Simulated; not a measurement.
# O4Te2Co, a composed functional: a self-consistent calculation at fixed positions

Program: an electronic-structure code (development build), plane waves with its own PAW datasets. The cell is a known structure type with other elements put in, at an estimated volume. It was generated, and needn't be a real material.

## Input

Lengths are in Å, energies in eV and positions fractional. Keys for the starting density, mixing and convergence are left out.

```yaml
crystal:
  lattice:
    - [0.0, 4.0790448, 0.0]
    - [4.0790448, 0.0, 0.0]
    - [2.03952291, 2.03952291, -6.59079357]
  atoms:
    - { symbol: O, position: [0.172, 0.172, 0.656] }
    - { symbol: O, position: [0.828, 0.828, 0.344] }
    - { symbol: Te, position: [0.3524, 0.3524, 0.2952] }
    - { symbol: Te, position: [0.6476, 0.6476, 0.7048] }
    - { symbol: Co, position: [0.0, 0.0, 0.0] }
    - { symbol: O, position: [0.5, 0.0, 0.0] }
    - { symbol: O, position: [0.0, 0.5, 0.0] }
kpoints:
  mp_grid: { grid: [5, 5, 3], shift: [0.5, 0.5, 0.5] }
magnetization:
  spin_polarized: false
scf:
  occupations: { method: fermi_dirac, width: 0.0421 }
  lower_state_search: "off"
hamiltonian:
  pseudopotentials: { kind: paw }
  xc: { exchange: r2scan, correlation: pbe }
basis:
  ecutwfc: 500
```

## Result

- Free energy: -21382.5746 eV per cell, -3054.6535 eV per atom (its zero depends on the PAW datasets)
- Energy extrapolated to zero smearing: -21382.5582 eV per cell
- Valence electrons: 73
- k-points at the start of the run: 24
- Spin: not polarised

Electrons near each atom are the smooth valence density's integral over a sphere (radii in Å: O 0.95, Te 1.40, Co 1.39). The spheres may overlap, only waves up to 11 Å⁻¹ are summed, and the values aren't ionic charges.

| Atom | Electrons |
|---|---|
| O 1 | 5.41 |
| O 2 | 5.41 |
| Te 3 | 13.51 |
| Te 4 | 13.51 |
| Co 5 | 16.43 |
| O 6 | 5.52 |
| O 7 | 5.52 |

Long-wave Fourier components of the smooth valence density, as its integral over the cell times exp(-iG·r), in electrons:

| h k l | d, Å | Re | Im |
|---|---|---|---|
| 0 0 1 | 6.591 | 13.0 | 0.00 |
| 0 1 0 | 3.897 | 5.28 | 0.00 |
| 1 0 0 | 3.897 | 5.28 | 0.00 |
| 0 1 1 | 3.897 | 5.29 | 0.00 |
| 1 0 1 | 3.897 | 5.29 | 0.00 |
| 0 0 2 | 3.295 | 1.91 | 0.00 |
| 0 1 2 | 2.989 | 20.8 | 0.00 |
| 0 1 -1 | 2.989 | 20.8 | 0.00 |
| 1 0 2 | 2.989 | 20.8 | 0.00 |
| 1 0 -1 | 2.989 | 20.8 | 0.00 |
| 1 -1 0 | 2.884 | 29.8 | 0.00 |
| 1 1 1 | 2.884 | 29.8 | 0.00 |
| 1 1 0 | 2.642 | -5.56 | 0.00 |
| 1 1 2 | 2.642 | -5.56 | 0.00 |

This state isn't known to be the ground state.
